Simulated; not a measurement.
# CP, r2SCAN0: a self-consistent calculation at fixed positions

Program: an electronic-structure code (development build), plane waves with its own PAW datasets. The cell is a known structure type with other elements put in, at an estimated volume. It was generated, and needn't be a real material.

## Input

Lengths are in Å, energies in eV and positions fractional. Keys for the starting density, mixing and convergence are left out.

```yaml
crystal:
  lattice:
    - [0.0, 2.304188, 2.304188]
    - [2.304188, 0.0, 2.304188]
    - [2.304188, 2.304188, 0.0]
  atoms:
    - { symbol: C, position: [0.0, 0.0, 0.0] }
    - { symbol: P, position: [0.5, 0.5, 0.5] }
kpoints:
  mp_grid: { grid: [4, 4, 4], shift: [0, 0, 0] }
magnetization:
  spin_polarized: false
scf:
  occupations: { method: fermi_dirac }
hamiltonian:
  pseudopotentials: { kind: paw }
  xc: r2scan0
basis:
  ecutwfc: 500
```

## Result

The hybrid ran on the mesh above. Its free energy and density were then corrected to a 7×7×7 mesh, by adding the change that an r2SCAN run showed between the two meshes.

- Free energy: -1006.4264 eV per cell, -503.2132 eV per atom (its zero depends on the PAW datasets)
- Valence electrons: 9
- k-points at the start of the run: 8
- Spin: not polarised

Electrons near each atom are the smooth valence density's integral over a sphere (radii in Å: C 1.06, P 1.39). The spheres may overlap, only waves up to 11 Å⁻¹ are summed, and the values aren't ionic charges.

| Atom | Electrons |
|---|---|
| C 1 | 3.44 |
| P 2 | 4.27 |

Long-wave Fourier components of the smooth valence density, as its integral over the cell times exp(-iG·r), in electrons:

| h k l | d, Å | Re | Im |
|---|---|---|---|
| 0 0 1 | 2.661 | 0.77 | 0.00 |
| 0 1 0 | 2.661 | 0.77 | 0.00 |
| 1 0 0 | 2.661 | 0.77 | 0.00 |
| 1 1 1 | 2.661 | 0.77 | 0.00 |
| 0 1 1 | 2.304 | 2.20 | 0.00 |
| 1 0 1 | 2.304 | 2.20 | 0.00 |
| 1 1 0 | 2.304 | 2.20 | 0.00 |
| 0 1 -1 | 1.629 | 0.42 | 0.00 |
| 1 0 -1 | 1.629 | 0.42 | 0.00 |
| 1 1 2 | 1.629 | 0.42 | 0.00 |
| 1 2 1 | 1.629 | 0.42 | 0.00 |
| 1 -1 0 | 1.629 | 0.42 | 0.00 |
| 2 1 1 | 1.629 | 0.42 | 0.00 |
| 0 1 2 | 1.389 | 0.43 | 0.00 |

A later search on this cell and these settings reached a state 2.2 meV per atom lower, so the state above isn't the ground state.
